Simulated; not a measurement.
# Eu2O2, a composed functional: a self-consistent calculation at fixed positions

Program: an electronic-structure code (development build), plane waves with its own PAW datasets. The cell is strained, with displaced atoms. It was generated, and needn't be a real material.

## Input

Lengths are in Å, energies in eV and positions fractional. Keys for the starting density, mixing and convergence are left out.

```yaml
crystal:
  lattice:
    - [-2.436789, 4.737261, 2.560569]
    - [2.435869, 0.010172, 2.539305]
    - [2.504654, 2.43187, -0.058613]
  atoms:
    - { symbol: Eu, position: [0.0152, 0.00681, 0.994985], spin: 7.0 }
    - { symbol: Eu, position: [0.55486, 0.462933, 0.977175], spin: 7.0 }
    - { symbol: O, position: [0.273414, 0.76868, 0.397525], spin: 0.0 }
    - { symbol: O, position: [0.764285, 0.248349, 0.430978], spin: 0.0 }
kpoints:
  mp_grid: { grid: [2, 4, 4], shift: [0, 0, 0] }
magnetization:
  spin_polarized: true
scf:
  occupations: { method: cold, width: 0.0256 }
hamiltonian:
  pseudopotentials: { kind: paw }
  xc:
    exchange: pbe
    correlation: pbe
    exx: [{ coeff: 0.3, omega: 0.649 }, { coeff: 0.117 }]
basis:
  ecutwfc: 420
```

## Result

The hybrid ran on the mesh above. Its free energy and density were then corrected to a 3×6×6 mesh, by adding the change that a PBE run showed between the two meshes.

- Free energy: -18675.8791 eV per cell, -4668.9698 eV per atom (its zero depends on the PAW datasets)
- Valence electrons: 46
- k-points at the start of the run: 20
- Spin: collinear
- Total spin moment of the cell: about 14.0 μB

Electrons near each atom are the smooth valence density's integral over a sphere (radii in Å: Eu 1.40, O 0.95). The spheres may overlap, only waves up to 11 Å⁻¹ are summed, and the values aren't ionic charges. The spin moments are the program's own, from other spheres that don't overlap.

| Atom | Electrons | Spin moment, μB |
|---|---|---|
| Eu 1 | 15.11 | 6.56 |
| Eu 2 | 15.16 | 6.46 |
| O 3 | 5.70 | -0.09 |
| O 4 | 5.81 | -0.09 |

Long-wave Fourier components of the smooth valence density, as its integral over the cell times exp(-iG·r), in electrons:

| h k l | d, Å | Re | Im |
|---|---|---|---|
| 1 0 0 | 5.679 | 0.43 | 3.45 |
| 0 1 0 | 3.055 | 0.85 | -2.76 |
| 0 1 1 | 2.977 | 1.03 | -3.55 |
| 1 0 1 | 2.959 | -0.46 | 1.06 |
| 0 0 1 | 2.932 | 11.5 | -2.89 |
| 1 1 1 | 2.844 | 10.5 | -3.84 |
| 2 0 0 | 2.840 | 7.83 | -5.63 |
| 1 -1 0 | 2.826 | 8.35 | -4.99 |
| 1 1 0 | 2.573 | 25.0 | -3.54 |
| 1 -1 -1 | 2.469 | 20.7 | -10.5 |
| 2 0 1 | 2.397 | 21.7 | -2.94 |
| 1 0 -1 | 2.354 | 1.62 | 2.03 |
| 2 1 1 | 2.256 | 0.34 | 0.81 |
| 2 -1 0 | 2.207 | 2.63 | 4.55 |

This state isn't known to be the ground state.
